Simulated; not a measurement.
# CdRb2Se2O6S, r2SCAN: a self-consistent calculation at fixed positions

Program: an electronic-structure code (development build), plane waves with its own PAW datasets. The cell is a crystal's, with a point defect. It was generated, and needn't be a real material.

## Input

Lengths are in Å, energies in eV and positions fractional. Keys for the starting density, mixing and convergence are left out.

```yaml
crystal:
  lattice:
    - [5.977389, 0.002772, 0.040927]
    - [-2.986294, 5.241077, -0.076016]
    - [-2.941232, 1.672965, 6.795559]
  atoms:
    - { symbol: Cd, position: [0.990518, 0.98704, 0.015605] }
    - { symbol: Rb, position: [0.802005, 0.213089, 0.398277] }
    - { symbol: Rb, position: [0.226397, 0.844132, 0.601282] }
    - { symbol: Se, position: [0.635287, 0.38702, 0.884347] }
    - { symbol: Se, position: [0.348828, 0.625014, 0.113987] }
    - { symbol: O, position: [0.718073, 0.244676, 0.772282] }
    - { symbol: O, position: [0.747908, 0.730782, 0.769401] }
    - { symbol: O, position: [0.292681, 0.255845, 0.762219] }
    - { symbol: O, position: [0.273628, 0.757695, 0.22954] }
    - { symbol: O, position: [0.718263, 0.760064, 0.234126] }
    - { symbol: O, position: [0.254269, 0.274784, 0.222017] }
    - { symbol: S, position: [0.419341, 0.588464, 0.421821] }
kpoints:
  mp_grid: { grid: [4, 4, 3], shift: [0.5, 0.5, 0.5] }
magnetization:
  spin_polarized: false
scf:
  occupations: { method: fermi_dirac }
  lower_state_search: "off"
hamiltonian:
  pseudopotentials: { kind: paw }
  xc: r2scan
basis:
  ecutwfc: 500
```

## Result

- Free energy: -30089.9536 eV per cell, -2507.4961 eV per atom (its zero depends on the PAW datasets)
- Energy extrapolated to zero smearing: -30089.9499 eV per cell
- Valence electrons: 112
- k-points at the start of the run: 24
- Spin: not polarised

Electrons near each atom are the smooth valence density's integral over a sphere (radii in Å: Cd 1.40, Rb 1.40, Se 1.40, O 0.95, S 1.32). The spheres may overlap, only waves up to 11 Å⁻¹ are summed, and the values aren't ionic charges.

| Atom | Electrons |
|---|---|
| Cd 1 | 18.52 |
| Rb 2 | 7.47 |
| Rb 3 | 7.47 |
| Se 4 | 16.22 |
| Se 5 | 16.40 |
| O 6 | 5.70 |
| O 7 | 5.63 |
| O 8 | 5.64 |
| O 9 | 5.97 |
| O 10 | 5.60 |
| O 11 | 5.64 |
| S 12 | 6.05 |

Long-wave Fourier components of the smooth valence density, as its integral over the cell times exp(-iG·r), in electrons:

| h k l | d, Å | Re | Im |
|---|---|---|---|
| 0 0 1 | 6.833 | 27.5 | -3.88 |
| 0 1 0 | 5.104 | -2.31 | 3.38 |
| 1 0 0 | 5.037 | -5.19 | -2.06 |
| 1 -1 -1 | 5.004 | -6.58 | -2.41 |
| 1 -1 0 | 4.673 | 17.5 | 2.27 |
| 1 0 -1 | 4.631 | 22.4 | 4.14 |
| 0 1 1 | 4.627 | 18.1 | 0.74 |
| 0 1 -1 | 3.704 | -14.8 | 0.38 |
| 1 0 1 | 3.651 | -12.4 | 0.15 |
| 1 -1 -2 | 3.606 | -12.4 | 2.38 |
| 0 0 2 | 3.417 | -6.03 | -0.76 |
| 1 -1 1 | 3.253 | 41.8 | -2.84 |
| 1 0 -2 | 3.216 | 42.7 | 4.47 |
| 0 1 2 | 3.196 | 34.9 | -4.73 |

This state isn't known to be the ground state.
